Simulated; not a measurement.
# PdSr2O3MgN2Be2, a composed functional: a self-consistent calculation at fixed positions

Program: an electronic-structure code (development build), plane waves with its own PAW datasets. The cell is a stack of two films. It was generated, and needn't be a real material.

## Input

Lengths are in Å, energies in eV and positions fractional. Keys for the starting density, mixing and convergence are left out.

```yaml
crystal:
  lattice:
    - [3.252116, 0.012771, 0.098994]
    - [0.908798, 5.955672, -0.017496]
    - [0.219076, -0.054053, 7.408374]
  atoms:
    - { symbol: Pd, position: [0.664718, 0.454956, 0.049553] }
    - { symbol: Sr, position: [0.244566, 0.271686, 0.486656] }
    - { symbol: Sr, position: [0.005698, 0.804199, 0.267772] }
    - { symbol: O, position: [0.447451, 0.916953, 0.608642] }
    - { symbol: O, position: [0.798636, 0.160706, 0.164848] }
    - { symbol: O, position: [0.556367, 0.539188, 0.376155] }
    - { symbol: Mg, position: [0.538943, 0.812605, 0.902384] }
    - { symbol: "N", position: [0.585108, 0.100213, 0.724096] }
    - { symbol: "N", position: [0.150584, 0.56402, 0.829827] }
    - { symbol: Be, position: [0.529397, 0.447267, 0.733815] }
    - { symbol: Be, position: [0.093945, 0.190019, 0.802096] }
kpoints:
  mp_grid: { grid: [6, 3, 3], shift: [0.0, 0.0, 0.5] }
magnetization:
  spin_polarized: true
scf:
  occupations: { method: gaussian, width: 0.2229 }
hamiltonian:
  pseudopotentials: { kind: paw }
  xc: { exchange: { b88: 0.55, rpbe: 0.45 }, correlation: lyp }
basis:
  ecutwfc: 420
```

## Result

- Free energy: -18681.7690 eV per cell, -1698.3426 eV per atom (its zero depends on the PAW datasets)
- Energy extrapolated to zero smearing: -18681.7502 eV per cell
- Valence electrons: 80
- k-points at the start of the run: 28
- Spin: collinear, with every site's spin moment under 0.01 μB

Electrons near each atom are the smooth valence density's integral over a sphere (radii in Å: Pd 1.40, Sr 1.40, O 0.95, Mg 1.40, N 1.02, Be 1.31). The spheres may overlap, only waves up to 11 Å⁻¹ are summed, and the values aren't ionic charges.

| Atom | Electrons |
|---|---|
| Pd 1 | 17.48 |
| Sr 2 | 8.48 |
| Sr 3 | 8.27 |
| O 4 | 5.65 |
| O 5 | 5.60 |
| O 6 | 5.66 |
| Mg 7 | 9.28 |
| N 8 | 5.07 |
| N 9 | 4.90 |
| Be 10 | 3.17 |
| Be 11 | 2.48 |

Long-wave Fourier components of the smooth valence density, as its integral over the cell times exp(-iG·r), in electrons:

| h k l | d, Å | Re | Im |
|---|---|---|---|
| 0 0 1 | 7.398 | 10.1 | -2.56 |
| 0 1 0 | 5.952 | -9.59 | 0.10 |
| 0 1 -1 | 4.672 | -8.70 | -3.37 |
| 0 1 1 | 4.603 | -13.1 | 11.2 |
| 0 0 2 | 3.699 | 4.86 | -0.13 |
| 1 0 0 | 3.208 | -16.6 | 10.3 |
| 0 1 -2 | 3.163 | 0.51 | -0.91 |
| 0 1 2 | 3.120 | -24.0 | -10.1 |
| 1 1 0 | 3.027 | 4.85 | -7.43 |
| 1 0 1 | 3.012 | 4.79 | 7.31 |
| 0 2 0 | 2.976 | 4.31 | 6.98 |
| 1 0 -1 | 2.880 | -11.4 | 24.2 |
| 1 1 1 | 2.853 | 10.8 | -22.4 |
| 0 2 -1 | 2.775 | 5.24 | 2.77 |

This state isn't known to be the ground state.
